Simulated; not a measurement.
# SrBr2, a composed functional: a self-consistent calculation at fixed positions

Program: an electronic-structure code (development build), plane waves with its own PAW datasets. The cell is a known structure type with other elements put in, then strained and with its atoms displaced. It was generated, and needn't be a real material.

## Input

Lengths are in Å, energies in eV and positions fractional. Keys for the starting density, mixing and convergence are left out.

```yaml
crystal:
  lattice:
    - [-0.043673, 3.642541, 3.526412]
    - [3.72293, 0.00249, 3.480249]
    - [3.701083, 3.574532, 0.024336]
  atoms:
    - { symbol: Sr, position: [0.0286, 0.976108, 0.020051] }
    - { symbol: Br, position: [0.277316, 0.237014, 0.248998] }
    - { symbol: Br, position: [0.712662, 0.767909, 0.754224] }
kpoints:
  mp_grid: { grid: [4, 4, 5], shift: [0.0, 0.0, 0.0] }
magnetization:
  spin_polarized: false
scf:
  occupations: { method: fermi_dirac, width: 0.0131 }
  lower_state_search: "off"
hamiltonian:
  pseudopotentials: { kind: paw }
  xc: { exchange: r2scan, correlation: pbesol }
basis:
  ecutwfc: 500
```

## Result

- Free energy: -9167.2949 eV per cell, -3055.7650 eV per atom (its zero depends on the PAW datasets)
- Energy extrapolated to zero smearing: -9167.2949 eV per cell
- Valence electrons: 24
- k-points at the start of the run: 42
- Spin: not polarised

Electrons near each atom are the smooth valence density's integral over a sphere (radii in Å: Sr 1.40, Br 1.40). The spheres may overlap, only waves up to 11 Å⁻¹ are summed, and the values aren't ionic charges.

| Atom | Electrons |
|---|---|
| Sr 1 | 7.98 |
| Br 2 | 6.21 |
| Br 3 | 6.23 |

Long-wave Fourier components of the smooth valence density, as its integral over the cell times exp(-iG·r), in electrons:

| h k l | d, Å | Re | Im |
|---|---|---|---|
| 1 0 0 | 4.225 | 4.36 | -1.18 |
| 1 1 1 | 4.160 | 6.97 | -0.96 |
| 0 1 0 | 4.151 | 7.05 | 0.92 |
| 0 0 1 | 4.120 | 6.30 | -0.78 |
| 0 1 1 | 3.733 | -2.37 | 0.35 |
| 1 0 1 | 3.606 | -2.36 | -1.88 |
| 1 1 0 | 3.491 | -2.01 | -0.29 |
| 1 -1 0 | 2.617 | 7.78 | -1.06 |
| 1 1 2 | 2.571 | 7.74 | -1.07 |
| 1 0 -1 | 2.557 | 7.68 | -0.03 |
| 1 2 1 | 2.542 | 7.73 | -0.06 |
| 2 1 1 | 2.533 | 7.28 | -1.07 |
| 0 1 -1 | 2.484 | 7.19 | 0.96 |
| 1 -1 -1 | 2.249 | 3.74 | -0.54 |

This state isn't known to be the ground state.
